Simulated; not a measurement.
# PtSe, revPBE: a self-consistent calculation at fixed positions

Program: an electronic-structure code (development build), plane waves with its own PAW datasets. The cell is a known structure type with other elements put in, at an estimated volume. It was generated, and needn't be a real material.

## Input

Lengths are in Å, energies in eV and positions fractional. Keys for the starting density, mixing and convergence are left out.

```yaml
crystal:
  lattice:
    - [0.0, 2.821764, 2.821764]
    - [2.821764, 0.0, 2.821764]
    - [2.821764, 2.821764, 0.0]
  atoms:
    - { symbol: Pt, position: [0.5, 0.5, 0.5] }
    - { symbol: Se, position: [0.0, 0.0, 0.0] }
kpoints:
  mp_grid: { grid: [6, 6, 6], shift: [0.0, 0.0, 0.0] }
magnetization:
  spin_polarized: false
scf:
  occupations: { method: fermi_dirac }
  lower_state_search: "off"
hamiltonian:
  pseudopotentials: { kind: paw }
  xc: revpbe
basis:
  ecutwfc: 420
```

## Result

- Free energy: -18005.8204 eV per cell, -9002.9102 eV per atom (its zero depends on the PAW datasets)
- Energy extrapolated to zero smearing: -18005.7899 eV per cell
- Valence electrons: 34
- k-points at the start of the run: 16
- Spin: not polarised

Electrons near each atom are the smooth valence density's integral over a sphere (radii in Å: Pt 1.40, Se 1.40). The spheres may overlap, only waves up to 11 Å⁻¹ are summed, and the values aren't ionic charges.

| Atom | Electrons |
|---|---|
| Pt 1 | 16.67 |
| Se 2 | 14.73 |

Long-wave Fourier components of the smooth valence density, as its integral over the cell times exp(-iG·r), in electrons:

| h k l | d, Å | Re | Im |
|---|---|---|---|
| 0 0 1 | 3.258 | -0.30 | 0.00 |
| 0 1 0 | 3.258 | -0.30 | 0.00 |
| 1 0 0 | 3.258 | -0.30 | 0.00 |
| 1 1 1 | 3.258 | -0.30 | 0.00 |
| 0 1 1 | 2.822 | 20.5 | 0.00 |
| 1 0 1 | 2.822 | 20.5 | 0.00 |
| 1 1 0 | 2.822 | 20.5 | 0.00 |
| 0 1 -1 | 1.995 | 14.1 | 0.00 |
| 1 0 -1 | 1.995 | 14.1 | 0.00 |
| 1 1 2 | 1.995 | 14.1 | 0.00 |
| 1 2 1 | 1.995 | 14.1 | 0.00 |
| 1 -1 0 | 1.995 | 14.1 | 0.00 |
| 2 1 1 | 1.995 | 14.1 | 0.00 |
| 0 1 2 | 1.702 | 1.91 | 0.00 |

This state isn't known to be the ground state.
